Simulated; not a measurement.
# Tb4Sn2S10, PBE: a self-consistent calculation at fixed positions

Program: an electronic-structure code (development build), plane waves with its own PAW datasets. The cell is disordered. It was generated, and needn't be a real material.

## Input

Lengths are in Å, energies in eV and positions fractional. Keys for the starting density, mixing and convergence are left out.

```yaml
crystal:
  lattice:
    - [5.967364, 0.292315, 0.419532]
    - [-1.168492, 7.327345, -0.547848]
    - [-0.461467, -0.417783, 7.744732]
  atoms:
    - { symbol: Tb, position: [0.272331, 0.86627, 0.6934] }
    - { symbol: Tb, position: [0.210727, 0.681505, 0.262684] }
    - { symbol: Tb, position: [0.468911, 0.467794, 0.802309] }
    - { symbol: Tb, position: [0.684858, 0.518347, 0.39036] }
    - { symbol: Sn, position: [0.966976, 0.184779, 0.787458] }
    - { symbol: Sn, position: [0.679507, 0.067176, 0.500627] }
    - { symbol: S, position: [0.657152, 0.846932, 0.108707] }
    - { symbol: S, position: [0.939947, 0.135136, 0.202586] }
    - { symbol: S, position: [0.115433, 0.119988, 0.473098] }
    - { symbol: S, position: [0.963958, 0.705091, 0.947] }
    - { symbol: S, position: [0.558547, 0.157451, 0.981193] }
    - { symbol: S, position: [0.749307, 0.860886, 0.773711] }
    - { symbol: S, position: [0.070167, 0.427578, 0.57576] }
    - { symbol: S, position: [0.223765, 0.981369, 0.057289] }
    - { symbol: S, position: [0.416851, 0.175012, 0.278956] }
    - { symbol: S, position: [0.837801, 0.41438, 0.034159] }
kpoints:
  mp_grid: { grid: [3, 3, 3], shift: [0.5, 0.0, 0.0] }
magnetization:
  spin_polarized: false
scf:
  occupations: { method: fermi_dirac }
  lower_state_search: "off"
hamiltonian:
  pseudopotentials: { kind: paw }
  xc: pbe
basis:
  ecutwfc: 420
```

## Result

- Free energy: -60824.4439 eV per cell, -3801.5277 eV per atom (its zero depends on the PAW datasets)
- Energy extrapolated to zero smearing: -60822.7540 eV per cell
- Valence electrons: 164
- k-points at the start of the run: 14
- Spin: not polarised

Electrons near each atom are the smooth valence density's integral over a sphere (radii in Å: Tb 1.40, Sn 1.40, S 1.32). The spheres may overlap, only waves up to 11 Å⁻¹ are summed, and the values aren't ionic charges.

| Atom | Electrons |
|---|---|
| Tb 1 | 16.89 |
| Tb 2 | 16.84 |
| Tb 3 | 16.81 |
| Tb 4 | 16.84 |
| Sn 5 | 12.37 |
| Sn 6 | 12.29 |
| S 7 | 5.16 |
| S 8 | 5.27 |
| S 9 | 5.47 |
| S 10 | 5.35 |
| S 11 | 5.36 |
| S 12 | 5.37 |
| S 13 | 5.34 |
| S 14 | 5.41 |
| S 15 | 5.40 |
| S 16 | 5.39 |

Long-wave Fourier components of the smooth valence density, as the integral over the cell of the density times exp(-iG·r), in electrons:

| h k l | d, Å | Re | Im |
|---|---|---|---|
| 0 0 1 | 7.716 | -8.93 | 9.25 |
| 0 1 0 | 7.341 | 0.41 | 2.66 |
| 1 0 0 | 5.950 | -5.08 | -1.74 |
| 0 1 -1 | 5.659 | -8.63 | -7.89 |
| 0 1 1 | 5.033 | 7.79 | 10.2 |
| 1 -1 0 | 4.903 | -10.3 | -4.12 |
| 1 0 -1 | 4.724 | -1.80 | -1.09 |
| 1 0 1 | 4.700 | 9.00 | -6.41 |
| 1 1 0 | 4.386 | 31.6 | -9.86 |
| 1 -1 1 | 4.283 | -3.34 | 11.3 |
| 1 -1 -1 | 4.007 | 15.6 | -13.9 |
| 1 1 -1 | 3.940 | -8.48 | -3.24 |
| 0 0 2 | 3.858 | -22.3 | 13.4 |
| 1 1 1 | 3.697 | 5.04 | 14.8 |

This state isn't known to be the ground state. Spin polarisation was switched off, and a magnetic state may lie much lower.
